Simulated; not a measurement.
# OCH2, a composed functional: a self-consistent calculation at fixed positions

Program: an electronic-structure code (development build), plane waves with its own PAW datasets. The system is an isolated atom, molecule or cluster in a periodic box.

## Input

Lengths are in Å, energies in eV and positions fractional. Keys for the starting density, mixing and convergence are left out.

```yaml
crystal:
  lattice:
    - [10.777369, 0.0, 0.0]
    - [0.0, 9.600898, 0.0]
    - [0.0, 0.0, 10.459368]
  atoms:
    - { symbol: O, position: [0.592843044, 0.451043512, 0.526139493] }
    - { symbol: C, position: [0.500519442, 0.548956488, 0.567716446], spin: 1.4 }
    - { symbol: H, position: [0.574528998, 0.457237558, 0.432283554] }
    - { symbol: H, position: [0.407156956, 0.514787307, 0.535593612] }
  symmetry: { detect: false, time_reversal: true }
kpoints:
  mp_grid: { grid: [1, 1, 1], shift: [0, 0, 0] }
magnetization:
  spin_polarized: true
scf:
  occupations: { method: cold, width: 0.1159 }
hamiltonian:
  pseudopotentials: { kind: paw }
  xc:
    exchange: pbe
    correlation: pbe
    exx: [{ coeff: 0.203, omega: 1.146 }, { coeff: 0.046 }]
basis:
  ecutwfc: 420
```

## Result

- Free energy: -845.1732 eV per cell, -211.2933 eV per atom (its zero depends on the PAW datasets)
- Valence electrons: 12
- k-points at the start of the run: 1
- Spin: collinear
- Total spin moment of the cell: about 0.0 μB

Electrons near each atom are the smooth valence density's integral over a sphere (radii in Å: O 0.95, C 1.06, H 0.66). The spheres may overlap, only waves up to 11 Å⁻¹ are summed, and the values aren't ionic charges. The spin moments are the program's own, from other spheres that don't overlap.

| Atom | Electrons | Spin moment, μB |
|---|---|---|
| O 1 | 5.86 | -0.05 |
| C 2 | 3.90 | 0.02 |
| H 3 | 0.96 | 0.01 |
| H 4 | 0.86 | -0.01 |

Long-wave Fourier components of the smooth valence density, as its integral over the cell times exp(-iG·r), in electrons:

| h k l | d, Å | Re | Im |
|---|---|---|---|
| 1 0 0 | 10.777 | -10.3 | 3.22 |
| 0 0 1 | 10.459 | -11.0 | 2.57 |
| 0 1 0 | 9.601 | -10.9 | -0.70 |
| 1 0 1 | 7.506 | 9.11 | -5.37 |
| 1 0 -1 | 7.506 | 9.77 | -0.77 |
| 1 1 0 | 7.169 | 10.5 | -2.54 |
| 1 -1 0 | 7.169 | 8.27 | -3.33 |
| 0 1 1 | 7.073 | 9.70 | -1.49 |
| 0 1 -1 | 7.073 | 10.4 | 3.10 |
| 1 1 1 | 5.913 | -8.99 | 4.47 |
| 1 1 -1 | 5.913 | -10.3 | 0.10 |
| 1 -1 1 | 5.913 | -7.60 | 5.23 |
| 1 -1 -1 | 5.913 | -7.49 | 1.39 |
| 2 0 0 | 5.389 | 6.20 | -4.93 |

This state isn't known to be the ground state.
